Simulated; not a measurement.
# Se2KCr, ωPBEh: a self-consistent calculation at fixed positions

Program: an electronic-structure code (development build), plane waves with its own PAW datasets. The cell is a known structure type with other elements put in, at an estimated volume. It was generated, and needn't be a real material.

## Input

Lengths are in Å, energies in eV and positions fractional. Keys for the starting density, mixing and convergence are left out.

```yaml
crystal:
  lattice:
    - [3.786565, 0.0, 0.0]
    - [-1.893282, 3.279261, 0.0]
    - [0.0, -2.186171, 7.381949]
  atoms:
    - { symbol: Se, position: [0.276, 0.552, 0.828] }
    - { symbol: Se, position: [0.724, 0.448, 0.172] }
    - { symbol: K, position: [0.5, 0.0, 0.5] }
    - { symbol: Cr, position: [0.0, 0.0, 0.0] }
kpoints:
  mp_grid: { grid: [3, 3, 1], shift: [0, 0, 0] }
magnetization:
  spin_polarized: false
scf:
  occupations: { method: gaussian, width: 0.0141 }
hamiltonian:
  pseudopotentials: { kind: paw }
  xc: wpbeh
basis:
  ecutwfc: 420
```

## Result

The hybrid ran on the mesh above. Its free energy and density were then corrected to a 6×6×3 mesh, by adding the change that a PBE run showed between the two meshes.

- Free energy: -15858.5675 eV per cell, -3964.6419 eV per atom (its zero depends on the PAW datasets)
- Valence electrons: 55
- k-points at the start of the run: 4
- Spin: not polarised

Electrons near each atom are the smooth valence density's integral over a sphere (radii in Å: Se 1.40, K 1.40, Cr 1.40). The spheres may overlap, only waves up to 11 Å⁻¹ are summed, and the values aren't ionic charges.

| Atom | Electrons |
|---|---|
| Se 1 | 15.15 |
| Se 2 | 15.15 |
| K 3 | 7.86 |
| Cr 4 | 13.33 |

Long-wave Fourier components of the smooth valence density, as its integral over the cell times exp(-iG·r), in electrons:

| h k l | d, Å | Re | Im |
|---|---|---|---|
| 0 0 1 | 7.382 | 19.1 | 0.00 |
| 0 0 2 | 3.691 | 2.62 | 0.00 |
| 1 -1 0 | 3.244 | 0.66 | 0.00 |
| 0 1 -1 | 3.244 | 0.63 | 0.00 |
| 1 0 0 | 3.244 | 0.66 | 0.00 |
| 0 1 0 | 3.144 | -6.50 | 0.00 |
| 1 0 -1 | 3.144 | -6.48 | 0.00 |
| 1 -1 1 | 3.144 | -6.48 | 0.00 |
| 1 0 1 | 2.821 | 30.3 | 0.00 |
| 1 -1 -1 | 2.821 | 30.3 | 0.00 |
| 0 1 -2 | 2.821 | 30.3 | 0.00 |
| 0 1 1 | 2.635 | -10.4 | 0.00 |
| 1 0 -2 | 2.635 | -10.3 | 0.00 |
| 1 -1 2 | 2.635 | -10.3 | 0.00 |

A later search on this cell and these settings reached a state 43 meV per atom lower, so the state above isn't the ground state.
